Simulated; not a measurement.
# Rh3Sn3, a composed functional: a self-consistent calculation at fixed positions

Program: an electronic-structure code (development build), plane waves with its own PAW datasets. The cell is a known structure type with other elements put in, at an estimated volume. It was generated, and needn't be a real material.

## Input

Lengths are in Å, energies in eV and positions fractional. Keys for the starting density, mixing and convergence are left out.

```yaml
crystal:
  lattice:
    - [5.40225221, 0.0, 0.0]
    - [-2.7011261, 4.67849153, 0.0]
    - [0.0, 0.0, 4.57003864]
  atoms:
    - { symbol: Rh, position: [0.5, 0.0, 0.0] }
    - { symbol: Rh, position: [0.5, 0.5, 0.0] }
    - { symbol: Rh, position: [0.0, 0.5, 0.0] }
    - { symbol: Sn, position: [0.3333, 0.6667, 0.5] }
    - { symbol: Sn, position: [0.6666, 0.3333, 0.5] }
    - { symbol: Sn, position: [0.0, 0.0, 0.0] }
kpoints:
  mp_grid: { grid: [4, 4, 4], shift: [0.0, 0.0, 0.0] }
magnetization:
  spin_polarized: false
scf:
  occupations: { method: methfessel_paxton, width: 0.1625 }
  lower_state_search: "off"
hamiltonian:
  pseudopotentials: { kind: paw }
  xc: { exchange: { b88: 0.28, slater: 0.72 }, correlation: vwn5 }
basis:
  ecutwfc: 420
```

## Result

- Free energy: -36826.8497 eV per cell, -6137.8083 eV per atom (its zero depends on the PAW datasets)
- Energy extrapolated to zero smearing: -36826.8499 eV per cell
- Valence electrons: 93
- k-points at the start of the run: 21
- Spin: not polarised

Electrons near each atom are the smooth valence density's integral over a sphere (radii in Å: Rh 1.40, Sn 1.40). The spheres may overlap, only waves up to 11 Å⁻¹ are summed, and the values aren't ionic charges.

| Atom | Electrons |
|---|---|
| Rh 1 | 16.50 |
| Rh 2 | 16.50 |
| Rh 3 | 16.50 |
| Sn 4 | 12.37 |
| Sn 5 | 12.37 |
| Sn 6 | 12.37 |

Long-wave Fourier components of the smooth valence density, as the integral over the cell of the density times exp(-iG·r), in electrons:

| h k l | d, Å | Re | Im |
|---|---|---|---|
| 0 1 0 | 4.678 | -14.0 | 0.00 |
| 1 0 0 | 4.678 | -14.0 | 0.00 |
| 1 -1 0 | 4.678 | -14.0 | 0.00 |
| 0 0 1 | 4.570 | 30.9 | 0.00 |
| 0 1 1 | 3.269 | 6.03 | 0.00 |
| 0 1 -1 | 3.269 | 6.03 | 0.00 |
| 1 0 1 | 3.269 | 6.03 | 0.00 |
| 1 0 -1 | 3.269 | 6.03 | 0.00 |
| 1 -1 1 | 3.269 | 6.03 | 0.00 |
| 1 -1 -1 | 3.269 | 6.03 | 0.00 |
| 1 1 0 | 2.701 | 12.3 | 0.00 |
| 1 -2 0 | 2.701 | 12.3 | 0.00 |
| 2 -1 0 | 2.701 | 12.3 | 0.01 |
| 0 2 0 | 2.339 | 24.7 | 0.00 |

This state isn't known to be the ground state.
